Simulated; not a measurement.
# Na2O2I2, Hartree-Fock: a self-consistent calculation at fixed positions

Program: an electronic-structure code (development build), plane waves with its own PAW datasets. The cell is a known structure type with other elements put in, at an estimated volume. It was generated, and needn't be a real material.

## Input

Lengths are in Å, energies in eV and positions fractional. Keys for the starting density, mixing and convergence are left out.

```yaml
crystal:
  lattice:
    - [3.847562, 0.0, 0.0]
    - [0.0, 3.847562, 0.0]
    - [0.0, 0.0, 8.851415]
  atoms:
    - { symbol: Na, position: [0.0, 0.5, 0.12] }
    - { symbol: Na, position: [0.5, 0.0, 0.88] }
    - { symbol: O, position: [0.0, 0.0, 0.0] }
    - { symbol: O, position: [0.5, 0.5, 0.0] }
    - { symbol: I, position: [0.0, 0.5, 0.675] }
    - { symbol: I, position: [0.5, 0.0, 0.325] }
kpoints:
  mp_grid: { grid: [3, 3, 1], shift: [0, 0, 0] }
magnetization:
  spin_polarized: false
scf:
  occupations: { method: fermi_dirac, width: 0.1091 }
hamiltonian:
  pseudopotentials: { kind: paw }
  xc: hf
basis:
  ecutwfc: 420
```

## Result

The hybrid ran on the mesh above. Its free energy and density were then corrected to a 5×5×2 mesh, by adding the change that a PBE run showed between the two meshes.

- Free energy: -18959.5230 eV per cell, -3159.9205 eV per atom (its zero depends on the PAW datasets)
- Valence electrons: 64
- k-points at the start of the run: 3
- Spin: not polarised

Electrons near each atom are the smooth valence density's integral over a sphere (radii in Å: Na 1.40, O 0.95, I 1.40). The spheres may overlap, only waves up to 11 Å⁻¹ are summed, and the values aren't ionic charges.

| Atom | Electrons |
|---|---|
| Na 1 | 8.61 |
| Na 2 | 8.61 |
| O 3 | 5.36 |
| O 4 | 5.36 |
| I 5 | 14.88 |
| I 6 | 14.88 |

Long-wave Fourier components of the smooth valence density, as its integral over the cell times exp(-iG·r), in electrons:

| h k l | d, Å | Re | Im |
|---|---|---|---|
| 0 0 1 | 8.851 | 9.83 | 0.00 |
| 0 0 2 | 4.426 | -3.60 | 0.00 |
| 0 1 1 | 3.529 | 0.00 | -10.6 |
| 0 1 -1 | 3.529 | 0.00 | 10.6 |
| 1 0 1 | 3.529 | 0.00 | 10.6 |
| 1 0 -1 | 3.529 | 0.00 | -10.6 |
| 0 0 3 | 2.950 | 19.8 | 0.00 |
| 0 1 2 | 2.904 | 0.00 | 28.9 |
| 0 1 -2 | 2.904 | 0.00 | -28.9 |
| 1 0 2 | 2.904 | 0.00 | -28.9 |
| 1 0 -2 | 2.904 | 0.00 | 28.9 |
| 1 1 0 | 2.721 | -22.8 | 0.00 |
| 1 -1 0 | 2.721 | -22.8 | 0.00 |
| 1 1 1 | 2.601 | 6.67 | 0.00 |

This state isn't known to be the ground state.
